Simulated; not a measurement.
# Se4Au2Lu2, r2SCAN: a self-consistent calculation at fixed positions

Program: an electronic-structure code (development build), plane waves with its own PAW datasets. The cell is a known structure type with other elements put in, at an estimated volume. It was generated, and needn't be a real material.

## Input

Lengths are in Å, energies in eV and positions fractional. Keys for the starting density, mixing and convergence are left out.

```yaml
crystal:
  lattice:
    - [1.759199, 3.047021, 0.0]
    - [-1.759199, 3.047021, 0.0]
    - [0.0, 0.0, 16.429104]
  atoms:
    - { symbol: Se, position: [0.0, 0.0, 0.156] }
    - { symbol: Se, position: [0.0, 0.0, 0.656] }
    - { symbol: Se, position: [0.0, 0.0, 0.344] }
    - { symbol: Se, position: [0.0, 0.0, 0.844] }
    - { symbol: Au, position: [0.0, 0.0, 0.5] }
    - { symbol: Au, position: [0.0, 0.0, 0.0] }
    - { symbol: Lu, position: [0.3333, 0.3334, 0.25] }
    - { symbol: Lu, position: [0.6666, 0.6667, 0.75] }
kpoints:
  mp_grid: { grid: [6, 6, 2], shift: [0.0, 0.0, 0.0] }
magnetization:
  spin_polarized: false
scf:
  occupations: { method: fermi_dirac }
  lower_state_search: "off"
hamiltonian:
  pseudopotentials: { kind: paw }
  xc: r2scan
basis:
  ecutwfc: 500
```

## Result

- Free energy: -77732.7647 eV per cell, -9716.5956 eV per atom (its zero depends on the PAW datasets)
- Energy extrapolated to zero smearing: -77732.7488 eV per cell
- Valence electrons: 152
- k-points at the start of the run: 26
- Spin: not polarised

Electrons near each atom are the smooth valence density's integral over a sphere (radii in Å: Se 1.40, Au 1.40, Lu 1.40). The spheres may overlap, only waves up to 11 Å⁻¹ are summed, and the values aren't ionic charges.

| Atom | Electrons |
|---|---|
| Se 1 | 15.43 |
| Se 2 | 15.43 |
| Se 3 | 15.43 |
| Se 4 | 15.43 |
| Au 5 | 17.72 |
| Au 6 | 17.72 |
| Lu 7 | 23.45 |
| Lu 8 | 23.45 |

Long-wave Fourier components of the smooth valence density, as its integral over the cell times exp(-iG·r), in electrons:

| h k l | d, Å | Re | Im |
|---|---|---|---|
| 0 0 2 | 8.215 | -34.4 | 0.00 |
| 0 0 4 | 4.107 | 32.4 | 0.00 |
| 0 1 0 | 3.047 | 50.5 | 0.01 |
| 1 0 0 | 3.047 | 50.5 | -0.01 |
| 1 1 0 | 3.047 | 50.5 | 0.00 |
| 0 1 1 | 2.996 | -29.9 | 0.01 |
| 0 1 -1 | 2.996 | 29.9 | -0.01 |
| 1 0 1 | 2.996 | -29.9 | -0.01 |
| 1 0 -1 | 2.996 | 29.9 | 0.01 |
| 1 1 1 | 2.996 | 29.9 | 0.00 |
| 1 1 -1 | 2.996 | -29.9 | 0.00 |
| 0 1 2 | 2.857 | 22.9 | -0.01 |
| 0 1 -2 | 2.857 | 22.9 | -0.01 |
| 1 0 2 | 2.857 | 22.9 | 0.01 |

This state isn't known to be the ground state.
